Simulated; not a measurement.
# Hg8Au2Li2, a composed functional: a self-consistent calculation at fixed positions

Program: an electronic-structure code (development build), plane waves with its own PAW datasets. The cell is a known structure type with other elements put in, at an estimated volume, with no exact symmetry. It was generated, and needn't be a real material.

## Input

Lengths are in Å, energies in eV and positions fractional. Keys for the starting density, mixing and convergence are left out.

```yaml
crystal:
  lattice:
    - [10.10143956, 0.00413676, 5.28528263]
    - [0.02002323, 3.87305638, -0.03476492]
    - [-3.38949784, -0.06562324, 5.48204873]
  atoms:
    - { symbol: Hg, position: [0.124063, 0.987173, 0.301975] }
    - { symbol: Hg, position: [0.367222, 0.508106, 0.182105] }
    - { symbol: Hg, position: [0.901782, 0.996693, 0.701386] }
    - { symbol: Hg, position: [0.611212, 0.559798, 0.793149] }
    - { symbol: Au, position: [0.000847, 0.992087, 0.993824] }
    - { symbol: Au, position: [0.499301, 0.499824, 0.497233] }
    - { symbol: Hg, position: [0.149322, 0.332126, 0.823866] }
    - { symbol: Hg, position: [0.384595, 0.870993, 0.668307] }
    - { symbol: Hg, position: [0.867095, 0.670407, 0.170659] }
    - { symbol: Hg, position: [0.627796, 0.189646, 0.343385] }
    - { symbol: Li, position: [0.004247, 0.535703, 0.47708] }
    - { symbol: Li, position: [0.521651, 0.063286, 0.992351] }
kpoints:
  mp_grid: { grid: [2, 5, 3], shift: [0.5, 0.5, 0.5] }
magnetization:
  spin_polarized: false
scf:
  occupations: { method: fermi_dirac }
  lower_state_search: "off"
hamiltonian:
  pseudopotentials: { kind: paw }
  xc:
    exchange: { pbe: { weight: 1.0, kappa: 1.048, mu: 0.1552 } }
    correlation: { pbe: { weight: 1.0, beta: 0.0696 } }
basis:
  ecutwfc: 420
```

## Result

- Free energy: -136153.5023 eV per cell, -11346.1252 eV per atom (its zero depends on the PAW datasets)
- Energy extrapolated to zero smearing: -136153.4366 eV per cell
- Valence electrons: 204
- k-points at the start of the run: 15
- Spin: not polarised

Electrons near each atom are the smooth valence density's integral over a sphere (radii in Å: Hg 1.40, Au 1.40, Li 1.40). The spheres may overlap, only waves up to 11 Å⁻¹ are summed, and the values aren't ionic charges.

| Atom | Electrons |
|---|---|
| Hg 1 | 18.73 |
| Hg 2 | 18.64 |
| Hg 3 | 19.06 |
| Hg 4 | 18.92 |
| Au 5 | 18.84 |
| Au 6 | 19.01 |
| Hg 7 | 18.60 |
| Hg 8 | 18.82 |
| Hg 9 | 18.72 |
| Hg 10 | 18.94 |
| Li 11 | 2.88 |
| Li 12 | 2.89 |

Long-wave Fourier components of the smooth valence density, as its integral over the cell times exp(-iG·r), in electrons:

| h k l | d, Å | Re | Im |
|---|---|---|---|
| 1 0 0 | 11.371 | -1.72 | -4.32 |
| 0 0 1 | 6.428 | -1.01 | 2.14 |
| 1 0 -1 | 5.776 | 34.0 | -0.15 |
| 2 0 0 | 5.686 | 39.4 | -1.01 |
| 1 0 1 | 5.431 | 34.8 | -4.60 |
| 2 0 -1 | 4.419 | -5.76 | -4.24 |
| 2 0 1 | 4.115 | -4.33 | 11.7 |
| 0 1 0 | 3.872 | 2.11 | 5.14 |
| 3 0 0 | 3.790 | -1.41 | 9.51 |
| 1 -1 0 | 3.667 | 50.3 | -2.58 |
| 1 1 0 | 3.665 | 40.2 | -0.51 |
| 3 0 -1 | 3.372 | 24.4 | 3.55 |
| 0 1 -1 | 3.348 | -0.39 | -1.90 |
| 0 1 1 | 3.287 | -3.08 | 8.17 |

This state isn't known to be the ground state.
